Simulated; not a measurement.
# Li4Ti2O4, r2SCAN: a self-consistent calculation at fixed positions

Program: an electronic-structure code (development build), plane waves with its own PAW datasets. The cell is a known structure type with other elements put in, at an estimated volume. It was generated, and needn't be a real material.

## Input

Lengths are in Å, energies in eV and positions fractional. Keys for the starting density, mixing and convergence are left out.

```yaml
crystal:
  lattice:
    - [3.66967675, 2.86913769, 0.0]
    - [-3.66967675, 2.86913769, 0.0]
    - [1.83483887, 1.43456835, -4.70675239]
  atoms:
    - { symbol: Li, position: [0.0369, 0.25, 0.4262] }
    - { symbol: Li, position: [0.5369, 0.75, 0.4262] }
    - { symbol: Li, position: [0.4631, 0.25, 0.5738] }
    - { symbol: Li, position: [0.9631, 0.75, 0.5738] }
    - { symbol: Ti, position: [0.25, 0.75, 0.0] }
    - { symbol: Ti, position: [0.75, 0.25, 0.0] }
    - { symbol: O, position: [0.3578, 0.0, 0.2844] }
    - { symbol: O, position: [0.8578, 0.5, 0.2844] }
    - { symbol: O, position: [0.1422, 0.5, 0.7156] }
    - { symbol: O, position: [0.6422, 0.0, 0.7156] }
kpoints:
  mp_grid: { grid: [5, 4, 4], shift: [0.0, 0.5, 0.0] }
magnetization:
  spin_polarized: true
scf:
  occupations: { method: fermi_dirac, width: 0.0318 }
hamiltonian:
  pseudopotentials: { kind: paw }
  xc: r2scan
basis:
  ecutwfc: 500
```

## Result

- Free energy: -8115.4728 eV per cell, -811.5473 eV per atom (its zero depends on the PAW datasets)
- Energy extrapolated to zero smearing: -8115.4687 eV per cell
- Valence electrons: 60
- k-points at the start of the run: 40
- Spin: collinear
- Total spin moment of the cell: about 1.3 μB

Electrons near each atom are the smooth valence density's integral over a sphere (radii in Å: Li 1.40, Ti 1.40, O 0.95). The spheres may overlap, only waves up to 11 Å⁻¹ are summed, and the values aren't ionic charges. The spin moments are the program's own, from other spheres that don't overlap.

| Atom | Electrons | Spin moment, μB |
|---|---|---|
| Li 1 | 3.83 | 0.00 |
| Li 2 | 3.83 | 0.00 |
| Li 3 | 3.83 | 0.00 |
| Li 4 | 3.83 | 0.00 |
| Ti 5 | 11.63 | 0.39 |
| Ti 6 | 11.63 | 0.39 |
| O 7 | 5.83 | 0.00 |
| O 8 | 5.83 | 0.00 |
| O 9 | 5.83 | 0.00 |
| O 10 | 5.83 | 0.00 |

Long-wave Fourier components of the smooth valence density, as its integral over the cell times exp(-iG·r), in electrons:

| h k l | d, Å | Re | Im |
|---|---|---|---|
| 0 0 1 | 4.707 | 5.99 | 0.00 |
| 1 -1 1 | 3.419 | -26.0 | 0.00 |
| 1 -1 0 | 3.419 | -26.0 | 0.00 |
| 1 1 0 | 2.744 | 1.37 | 0.00 |
| 1 1 1 | 2.744 | 1.37 | 0.00 |
| 1 -1 2 | 2.385 | -2.31 | 0.00 |
| 1 -1 -1 | 2.385 | -2.31 | 0.00 |
| 0 0 2 | 2.353 | 2.24 | 0.00 |
| 0 2 0 | 2.260 | -3.30 | 0.00 |
| 2 0 1 | 2.260 | -3.30 | 0.00 |
| 1 1 2 | 2.117 | 26.5 | 0.00 |
| 1 1 -1 | 2.117 | 26.5 | 0.00 |
| 0 2 1 | 2.038 | -7.08 | 0.00 |
| 0 2 -1 | 2.038 | -7.08 | 0.00 |

This state isn't known to be the ground state.
